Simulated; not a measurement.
# CdSi2Te4, HSE06: a self-consistent calculation at fixed positions

Program: an electronic-structure code (development build), plane waves with its own PAW datasets. The cell is a known structure type with other elements put in, at an estimated volume. It was generated, and needn't be a real material.

## Input

Lengths are in Å, energies in eV and positions fractional. Keys for the starting density, mixing and convergence are left out.

```yaml
crystal:
  lattice:
    - [0.0, 5.942318, 0.0]
    - [5.942318, 0.0, 0.0]
    - [2.971159, 2.971159, -5.938008]
  atoms:
    - { symbol: Cd, position: [0.0, 0.0, 0.0] }
    - { symbol: Si, position: [0.5, 0.5, 0.0] }
    - { symbol: Si, position: [0.75, 0.25, 0.5] }
    - { symbol: Te, position: [0.37, 0.39, 0.74] }
    - { symbol: Te, position: [0.61, 0.11, 0.26] }
    - { symbol: Te, position: [0.89, 0.87, 0.74] }
    - { symbol: Te, position: [0.13, 0.63, 0.26] }
kpoints:
  mp_grid: { grid: [2, 2, 2], shift: [0, 0, 0] }
magnetization:
  spin_polarized: false
scf:
  occupations: { method: fermi_dirac }
hamiltonian:
  pseudopotentials: { kind: paw }
  xc: hse06
basis:
  ecutwfc: 420
```

## Result

The hybrid ran on the mesh above. Its free energy and density were then corrected to a 4×4×3 mesh, by adding the change that a PBE run showed between the two meshes.

- Free energy: -37466.7340 eV per cell, -5352.3906 eV per atom (its zero depends on the PAW datasets)
- Valence electrons: 92
- k-points at the start of the run: 4
- Spin: not polarised

Electrons near each atom are the smooth valence density's integral over a sphere (radii in Å: Cd 1.40, Si 1.40, Te 1.40). The spheres may overlap, only waves up to 11 Å⁻¹ are summed, and the values aren't ionic charges.

| Atom | Electrons |
|---|---|
| Cd 1 | 19.05 |
| Si 2 | 3.20 |
| Si 3 | 3.20 |
| Te 4 | 14.20 |
| Te 5 | 14.20 |
| Te 6 | 14.20 |
| Te 7 | 14.20 |

Long-wave Fourier components of the smooth valence density, as its integral over the cell times exp(-iG·r), in electrons:

| h k l | d, Å | Re | Im |
|---|---|---|---|
| 0 0 1 | 5.938 | 14.3 | 0.00 |
| 0 1 0 | 5.314 | 14.7 | -0.10 |
| 0 1 1 | 5.314 | 14.7 | 0.10 |
| 1 0 0 | 5.314 | 14.7 | 0.10 |
| 1 0 1 | 5.314 | 14.7 | -0.10 |
| 1 1 1 | 4.202 | 15.7 | 0.00 |
| 1 -1 0 | 4.202 | 15.7 | 0.00 |
| 1 1 0 | 3.430 | 17.4 | 41.6 |
| 1 1 2 | 3.430 | 17.4 | -41.6 |
| 1 -1 1 | 3.430 | 17.4 | 41.6 |
| 1 -1 -1 | 3.430 | 17.4 | -41.6 |
| 0 1 2 | 3.295 | 13.0 | -2.78 |
| 0 1 -1 | 3.295 | 13.0 | 2.78 |
| 1 0 2 | 3.295 | 13.0 | 2.78 |

This state isn't known to be the ground state.
